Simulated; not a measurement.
# Sr2CuO3, r2SCAN0: a self-consistent calculation at fixed positions

Program: an electronic-structure code (development build), plane waves with its own PAW datasets. The cell matches entry 2002247 of the Crystallography Open Database, at 1.002 times its volume per atom.

## Input

Lengths are in Å, energies in eV and positions fractional. Keys for the starting density, mixing and convergence are left out.

```yaml
crystal:
  lattice:
    - [0.0, 0.0, 3.487162]
    - [0.0, -3.914427, 0.0]
    - [6.347936, 1.957214, -1.743581]
  atoms:
    - { symbol: Sr, position: [0.3524, 0.8524, 0.7048] }
    - { symbol: Sr, position: [0.6476, 0.1476, 0.2952] }
    - { symbol: Cu, position: [0.0, 0.5, 0.0], spin: 1.0 }
    - { symbol: O, position: [0.154, 0.654, 0.308] }
    - { symbol: O, position: [0.846, 0.346, 0.692] }
    - { symbol: O, position: [0.0, 0.0, 0.0] }
kpoints:
  mp_grid: { grid: [5, 5, 3], shift: [0, 0, 0] }
magnetization:
  spin_polarized: true
scf:
  occupations: { method: fermi_dirac, width: 0.0659 }
hamiltonian:
  pseudopotentials: { kind: paw }
  xc: r2scan0
basis:
  ecutwfc: 500
```

## Result

- Free energy: -15448.7885 eV per cell, -2574.7981 eV per atom (its zero depends on the PAW datasets)
- Energy extrapolated to zero smearing: -15448.7869 eV per cell
- Valence electrons: 57
- k-points at the start of the run: 38
- Spin: collinear
- Total spin moment of the cell: about 0.2 μB

Electrons near each atom are the smooth valence density's integral over a sphere (radii in Å: Sr 1.40, Cu 1.40, O 0.95). The spheres may overlap, only waves up to 11 Å⁻¹ are summed, and the values aren't ionic charges. The spin moments are the program's own, from other spheres that don't overlap.

| Atom | Electrons | Spin moment, μB |
|---|---|---|
| Sr 1 | 8.10 | 0.00 |
| Sr 2 | 8.10 | 0.00 |
| Cu 3 | 19.11 | 0.17 |
| O 4 | 5.69 | 0.01 |
| O 5 | 5.69 | 0.01 |
| O 6 | 5.72 | 0.02 |

Long-wave Fourier components of the smooth valence density, as its integral over the cell times exp(-iG·r), in electrons:

| h k l | d, Å | Re | Im |
|---|---|---|---|
| 0 0 1 | 6.348 | 14.8 | 0.00 |
| 0 1 0 | 3.741 | -9.40 | 0.00 |
| 0 1 -1 | 3.741 | -9.40 | 0.00 |
| 1 0 0 | 3.363 | 19.3 | 0.00 |
| 1 0 -1 | 3.363 | 19.3 | 0.00 |
| 0 0 2 | 3.174 | 3.95 | 0.00 |
| 0 1 1 | 2.874 | -9.34 | 0.00 |
| 0 1 -2 | 2.874 | -9.34 | 0.00 |
| 1 0 1 | 2.691 | 17.4 | 0.00 |
| 1 0 -2 | 2.691 | 17.4 | 0.00 |
| 1 1 -1 | 2.604 | -25.4 | 0.00 |
| 1 -1 0 | 2.604 | -25.4 | 0.00 |
| 1 1 0 | 2.409 | -4.47 | 0.00 |
| 1 1 -2 | 2.409 | -4.47 | 0.00 |

A later search on this cell and these settings reached a state 94 meV per atom lower, so the state above isn't the ground state.
